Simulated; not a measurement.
# SnH3, a composed functional: a self-consistent calculation at fixed positions

Program: an electronic-structure code (development build), plane waves with its own PAW datasets. The system is an isolated atom, molecule or cluster in a periodic box.

## Input

Lengths are in Å, energies in eV and positions fractional. Keys for the starting density, mixing and convergence are left out.

```yaml
crystal:
  lattice:
    - [9.222518, 0.0, 0.0]
    - [0.0, 10.32761, 0.0]
    - [0.0, 0.0, 11.031657]
  atoms:
    - { symbol: Sn, position: [0.436313929, 0.497718938, 0.494831944], spin: 1.0 }
    - { symbol: H, position: [0.437381849, 0.39118477, 0.376949256], spin: 0.0 }
    - { symbol: H, position: [0.440442232, 0.418577214, 0.623050744], spin: 0.0 }
    - { symbol: H, position: [0.563686071, 0.60881523, 0.481701394], spin: 0.0 }
kpoints:
  mp_grid: { grid: [1, 1, 1], shift: [0.0, 0.0, 0.0] }
magnetization:
  spin_polarized: true
scf:
  occupations: { method: gaussian, width: 0.0343 }
hamiltonian:
  pseudopotentials: { kind: paw }
  xc: { exchange: r2scan, correlation: pbe }
basis:
  ecutwfc: 500
```

## Result

- Free energy: -6083.9928 eV per cell, -1520.9982 eV per atom (its zero depends on the PAW datasets)
- Energy extrapolated to zero smearing: -6083.9928 eV per cell
- Valence electrons: 17
- k-points at the start of the run: 1
- Spin: collinear
- Total spin moment of the cell: about 1.0 μB

Electrons near each atom are the smooth valence density's integral over a sphere (radii in Å: Sn 1.40, H 0.66). The spheres may overlap, only waves up to 11 Å⁻¹ are summed, and the values aren't ionic charges. The spin moments are the program's own, from other spheres that don't overlap.

| Atom | Electrons | Spin moment, μB |
|---|---|---|
| Sn 1 | 12.52 | 0.02 |
| H 2 | 0.66 | 0.01 |
| H 3 | 0.70 | 0.01 |
| H 4 | 0.69 | 0.02 |

Long-wave Fourier components of the smooth valence density, as its integral over the cell times exp(-iG·r), in electrons:

| h k l | d, Å | Re | Im |
|---|---|---|---|
| 0 0 1 | 11.032 | -15.6 | -0.56 |
| 0 1 0 | 10.328 | -15.5 | -0.67 |
| 1 0 0 | 9.223 | -14.7 | -5.42 |
| 0 1 1 | 7.539 | 14.4 | 0.76 |
| 0 1 -1 | 7.539 | 14.4 | -0.11 |
| 1 0 1 | 7.076 | 13.4 | 5.45 |
| 1 0 -1 | 7.076 | 13.6 | 4.50 |
| 1 1 0 | 6.879 | 12.7 | 5.73 |
| 1 -1 0 | 6.879 | 14.1 | 4.48 |
| 1 1 1 | 5.837 | -11.8 | -5.33 |
| 1 1 -1 | 5.837 | -12.0 | -4.74 |
| 1 -1 1 | 5.837 | -12.9 | -4.84 |
| 1 -1 -1 | 5.837 | -13.1 | -3.97 |
| 0 0 2 | 5.516 | 12.4 | 0.98 |

This state isn't known to be the ground state.
